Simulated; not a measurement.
# Y2P2O8, PBE: a self-consistent calculation at fixed positions

Program: an electronic-structure code (development build), plane waves with its own PAW datasets. The cell is a slab in vacuum. It was generated, and needn't be a real material.

## Input

Lengths are in Å, energies in eV and positions fractional. Keys for the starting density, mixing and convergence are left out.

```yaml
crystal:
  lattice:
    - [5.644209, 0.0, 0.0]
    - [-2.431088, 5.153755, 0.0]
    - [0.0, 0.0, 13.148017]
  atoms:
    - { symbol: "Y", position: [0.717457, 0.301382, 0.212288] }
    - { symbol: "Y", position: [0.688958, 0.782572, 0.023583] }
    - { symbol: P, position: [0.227233, 0.796953, 0.214948] }
    - { symbol: P, position: [0.216078, 0.296214, 0.038024] }
    - { symbol: O, position: [0.12441, 0.531632, 0.27491] }
    - { symbol: O, position: [0.600068, 0.514712, 0.335447] }
    - { symbol: O, position: [0.907891, 0.67524, 0.151508] }
    - { symbol: O, position: [0.924907, 0.19586, 0.104423] }
    - { symbol: O, position: [0.831753, 0.116497, 0.339496] }
    - { symbol: O, position: [0.483571, 0.910725, 0.150773] }
    - { symbol: O, position: [0.505313, 0.388142, 0.097442] }
    - { symbol: O, position: [0.315057, 0.10797, 0.283725] }
kpoints:
  mp_grid: { grid: [4, 4, 1], shift: [0.5, 0.0, 0.0] }
magnetization:
  spin_polarized: false
scf:
  occupations: { method: fermi_dirac }
  lower_state_search: "off"
hamiltonian:
  pseudopotentials: { kind: paw }
  xc: pbe
basis:
  ecutwfc: 420
```

## Result

- Free energy: -13742.4377 eV per cell, -1145.2031 eV per atom (its zero depends on the PAW datasets)
- Energy extrapolated to zero smearing: -13742.2021 eV per cell
- Valence electrons: 80
- k-points at the start of the run: 8
- Spin: not polarised

Electrons near each atom are the smooth valence density's integral over a sphere (radii in Å: Y 1.40, P 1.39, O 0.95). The spheres may overlap, only waves up to 11 Å⁻¹ are summed, and the values aren't ionic charges.

| Atom | Electrons |
|---|---|
| Y 1 | 9.55 |
| Y 2 | 8.83 |
| P 3 | 7.25 |
| P 4 | 5.54 |
| O 5 | 5.75 |
| O 6 | 5.20 |
| O 7 | 5.71 |
| O 8 | 5.75 |
| O 9 | 5.23 |
| O 10 | 5.90 |
| O 11 | 5.80 |
| O 12 | 5.49 |

Long-wave Fourier components of the smooth valence density, as its integral over the cell times exp(-iG·r), in electrons:

| h k l | d, Å | Re | Im |
|---|---|---|---|
| 0 0 1 | 13.148 | 26.0 | -56.0 |
| 0 0 2 | 6.574 | -15.3 | -17.7 |
| 0 1 0 | 5.154 | -3.73 | -6.60 |
| 1 0 0 | 5.105 | -4.73 | 12.7 |
| 0 1 1 | 4.798 | -7.50 | 6.39 |
| 0 1 -1 | 4.798 | 7.57 | -0.40 |
| 1 -1 0 | 4.790 | -0.82 | -0.39 |
| 1 0 1 | 4.759 | 3.83 | 7.96 |
| 1 0 -1 | 4.759 | -9.43 | 3.91 |
| 1 -1 1 | 4.500 | 0.25 | 12.0 |
| 1 -1 -1 | 4.500 | 10.7 | -5.80 |
| 0 0 3 | 4.383 | 4.66 | -2.49 |
| 0 1 2 | 4.056 | 4.13 | 6.04 |
| 0 1 -2 | 4.056 | 0.56 | 6.47 |

This state isn't known to be the ground state.
